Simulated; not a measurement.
# Br4Be2, r2SCAN: a self-consistent calculation at fixed positions

Program: an electronic-structure code (development build), plane waves with its own PAW datasets. The cell is a known structure type with other elements put in, then strained and with its atoms displaced. It was generated, and needn't be a real material.

## Input

Lengths are in Å, energies in eV and positions fractional. Keys for the starting density, mixing and convergence are left out.

```yaml
crystal:
  lattice:
    - [0.137568, 0.185245, 5.501934]
    - [5.540645, 0.08031, 0.139094]
    - [2.776051, 5.16025, -2.50764]
  atoms:
    - { symbol: Br, position: [0.14963, 0.07146, 0.285477] }
    - { symbol: Br, position: [0.859738, 0.920271, 0.781525] }
    - { symbol: Br, position: [0.387296, 0.30721, 0.770136] }
    - { symbol: Br, position: [0.601315, 0.746038, 0.196746] }
    - { symbol: Be, position: [0.295785, 0.005303, 0.006216] }
    - { symbol: Be, position: [0.778151, 0.976829, 0.989103] }
kpoints:
  mp_grid: { grid: [4, 4, 4], shift: [0.0, 0.5, 0.0] }
magnetization:
  spin_polarized: false
scf:
  occupations: { method: fermi_dirac, width: 0.0833 }
  lower_state_search: "off"
hamiltonian:
  pseudopotentials: { kind: paw }
  xc: r2scan
basis:
  ecutwfc: 500
```

## Result

- Free energy: -11361.2216 eV per cell, -1893.5369 eV per atom (its zero depends on the PAW datasets)
- Energy extrapolated to zero smearing: -11361.2216 eV per cell
- Valence electrons: 32
- k-points at the start of the run: 32
- Spin: not polarised

Electrons near each atom are the smooth valence density's integral over a sphere (radii in Å: Br 1.40, Be 1.31). The spheres may overlap, only waves up to 11 Å⁻¹ are summed, and the values aren't ionic charges.

| Atom | Electrons |
|---|---|
| Br 1 | 6.11 |
| Br 2 | 6.40 |
| Br 3 | 6.31 |
| Br 4 | 6.50 |
| Be 5 | 2.93 |
| Be 6 | 3.17 |

Long-wave Fourier components of the smooth valence density, as its integral over the cell times exp(-iG·r), in electrons:

| h k l | d, Å | Re | Im |
|---|---|---|---|
| 0 0 1 | 5.202 | 4.72 | 0.28 |
| 1 0 0 | 4.992 | -1.85 | -0.50 |
| 0 1 1 | 4.940 | 6.76 | 0.39 |
| 0 1 0 | 4.833 | 9.27 | 0.59 |
| 1 0 -1 | 4.727 | -0.12 | 2.00 |
| 1 1 0 | 3.995 | -2.66 | 0.59 |
| 1 -1 -1 | 3.805 | -0.21 | 0.14 |
| 1 1 1 | 3.276 | -13.3 | 1.65 |
| 1 -1 0 | 3.112 | 10.1 | 0.69 |
| 1 1 -1 | 3.071 | 10.0 | 0.23 |
| 1 -1 -2 | 3.032 | -10.6 | -2.00 |
| 1 0 1 | 3.023 | -2.28 | 1.56 |
| 0 1 2 | 2.974 | -0.27 | 2.27 |
| 0 1 -1 | 2.905 | -1.89 | 2.06 |

This state isn't known to be the ground state.
